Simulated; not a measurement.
# O6Ti2HgTl, PBE +U: a self-consistent calculation at fixed positions

Program: an electronic-structure code (development build), plane waves with its own PAW datasets. The cell is a crystal's, with a point defect. It was generated, and needn't be a real material.

## Input

Lengths are in Å, energies in eV and positions fractional. Keys for the starting density, mixing and convergence are left out.

```yaml
crystal:
  lattice:
    - [2.675395, 4.66516, -0.017684]
    - [-2.711341, 4.685914, -0.000788]
    - [-2.713606, 1.559894, 4.560654]
  atoms:
    - { symbol: O, position: [0.637962, 0.122576, 0.721097] }
    - { symbol: O, position: [0.292658, 0.819595, 0.840168] }
    - { symbol: O, position: [0.856189, 0.450981, 0.735918] }
    - { symbol: O, position: [0.70655, 0.06798, 0.265958] }
    - { symbol: O, position: [0.352699, 0.874974, 0.254754] }
    - { symbol: O, position: [0.219242, 0.458998, 0.302316] }
    - { symbol: Ti, position: [0.97031, 0.006284, 0.013682], spin: 1.0 }
    - { symbol: Ti, position: [0.476568, 0.020731, 0.484379], spin: 1.0 }
    - { symbol: Hg, position: [0.254753, 0.48888, 0.76777] }
    - { symbol: Tl, position: [0.732317, 0.497912, 0.273095] }
kpoints:
  mp_grid: { grid: [4, 5, 4], shift: [0.0, 0.5, 0.5] }
magnetization:
  spin_polarized: true
scf:
  occupations: { method: fermi_dirac }
  lower_state_search: "off"
hamiltonian:
  pseudopotentials: { kind: paw }
  xc: pbe
  hubbard:
    projectors: all-electron-ortho-atomic
    sites: [{ l: d, u_eff: 6.97, site: 6 }, { l: d, u_eff: 6.97, site: 7 }]
basis:
  ecutwfc: 420
```

## Result

- Free energy: -33651.5952 eV per cell, -3365.1595 eV per atom (its zero depends on the PAW datasets)
- Energy extrapolated to zero smearing: -33651.5659 eV per cell
- Valence electrons: 93
- k-points at the start of the run: 40
- Spin: collinear, with every site's spin moment under 0.01 μB

Electrons near each atom are the smooth valence density's integral over a sphere (radii in Å: O 0.95, Ti 1.40, Hg 1.40, Tl 1.40). The spheres may overlap, only waves up to 11 Å⁻¹ are summed, and the values aren't ionic charges.

| Atom | Electrons |
|---|---|
| O 1 | 5.75 |
| O 2 | 5.68 |
| O 3 | 5.72 |
| O 4 | 5.82 |
| O 5 | 5.79 |
| O 6 | 5.82 |
| Ti 7 | 11.51 |
| Ti 8 | 12.29 |
| Hg 9 | 18.64 |
| Tl 10 | 11.42 |

Long-wave Fourier components of the smooth valence density, as its integral over the cell times exp(-iG·r), in electrons:

| h k l | d, Å | Re | Im |
|---|---|---|---|
| 0 0 1 | 4.555 | -0.61 | 4.12 |
| 0 1 1 | 4.435 | 3.94 | -6.43 |
| 1 1 0 | 4.429 | 2.16 | 9.25 |
| 1 0 0 | 4.394 | -6.72 | -7.35 |
| 1 0 -1 | 3.859 | 0.39 | -5.46 |
| 0 1 0 | 3.857 | -2.48 | -2.93 |
| 1 1 1 | 3.851 | 2.90 | 1.05 |
| 0 1 2 | 2.765 | 23.5 | -2.68 |
| 1 1 -1 | 2.764 | 27.1 | -1.18 |
| 1 0 1 | 2.744 | 23.8 | 0.32 |
| 1 2 1 | 2.707 | 20.4 | -1.04 |
| 1 -1 -1 | 2.693 | 19.9 | 7.19 |
| 2 1 0 | 2.689 | 20.7 | 0.26 |
| 1 0 -2 | 2.364 | -3.66 | 5.86 |

This state isn't known to be the ground state.
